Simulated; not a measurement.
# TbSi2, PBE0: a self-consistent calculation at fixed positions

Program: an electronic-structure code (development build), plane waves with its own PAW datasets. The cell is a known structure type with other elements put in, at an estimated volume. It was generated, and needn't be a real material.

## Input

Lengths are in Å, energies in eV and positions fractional. Keys for the starting density, mixing and convergence are left out.

```yaml
crystal:
  lattice:
    - [1.90835, 3.305358, 0.0]
    - [-1.90835, 3.305358, 0.0]
    - [0.0, 0.0, 4.151608]
  atoms:
    - { symbol: Tb, position: [0.0, 0.0, 0.0], spin: 6.0 }
    - { symbol: Si, position: [0.3333, 0.3334, 0.5] }
    - { symbol: Si, position: [0.6666, 0.6667, 0.5] }
kpoints:
  mp_grid: { grid: [5, 5, 4], shift: [0, 0, 0] }
magnetization:
  spin_polarized: true
scf:
  occupations: { method: fermi_dirac, width: 0.0164 }
hamiltonian:
  pseudopotentials: { kind: paw }
  xc: pbe0
basis:
  ecutwfc: 420
```

## Result

- Free energy: -11217.9934 eV per cell, -3739.3311 eV per atom (its zero depends on the PAW datasets)
- Energy extrapolated to zero smearing: -11217.9934 eV per cell
- Valence electrons: 27
- k-points at the start of the run: 27
- Spin: collinear
- Total spin moment of the cell: about 5.8 μB

Electrons near each atom are the smooth valence density's integral over a sphere (radii in Å: Tb 1.40, Si 1.40). The spheres may overlap, only waves up to 11 Å⁻¹ are summed, and the values aren't ionic charges. The spin moments are the program's own, from other spheres that don't overlap.

| Atom | Electrons | Spin moment, μB |
|---|---|---|
| Tb 1 | 16.81 | 6.00 |
| Si 2 | 4.00 | -0.03 |
| Si 3 | 4.00 | -0.03 |

Long-wave Fourier components of the smooth valence density, as its integral over the cell times exp(-iG·r), in electrons:

| h k l | d, Å | Re | Im |
|---|---|---|---|
| 0 0 1 | 4.152 | 9.96 | 0.00 |
| 1 0 0 | 3.305 | 10.9 | 0.00 |
| 0 1 0 | 3.305 | 10.9 | 0.00 |
| 1 1 0 | 3.305 | 10.9 | 0.00 |
| 1 0 1 | 2.586 | 10.7 | 0.00 |
| 1 0 -1 | 2.586 | 10.7 | 0.00 |
| 0 1 1 | 2.586 | 10.7 | 0.00 |
| 0 1 -1 | 2.586 | 10.7 | 0.00 |
| 1 1 1 | 2.586 | 10.7 | 0.00 |
| 1 1 -1 | 2.586 | 10.7 | 0.00 |
| 0 0 2 | 2.076 | 8.09 | 0.00 |
| 1 -1 0 | 1.908 | 6.95 | 0.00 |
| 2 1 0 | 1.908 | 6.97 | 0.00 |
| 1 2 0 | 1.908 | 6.98 | 0.00 |

This state isn't known to be the ground state. A hybrid can settle in a wrong state on a partly filled d or f shell, so these values are doubtful.
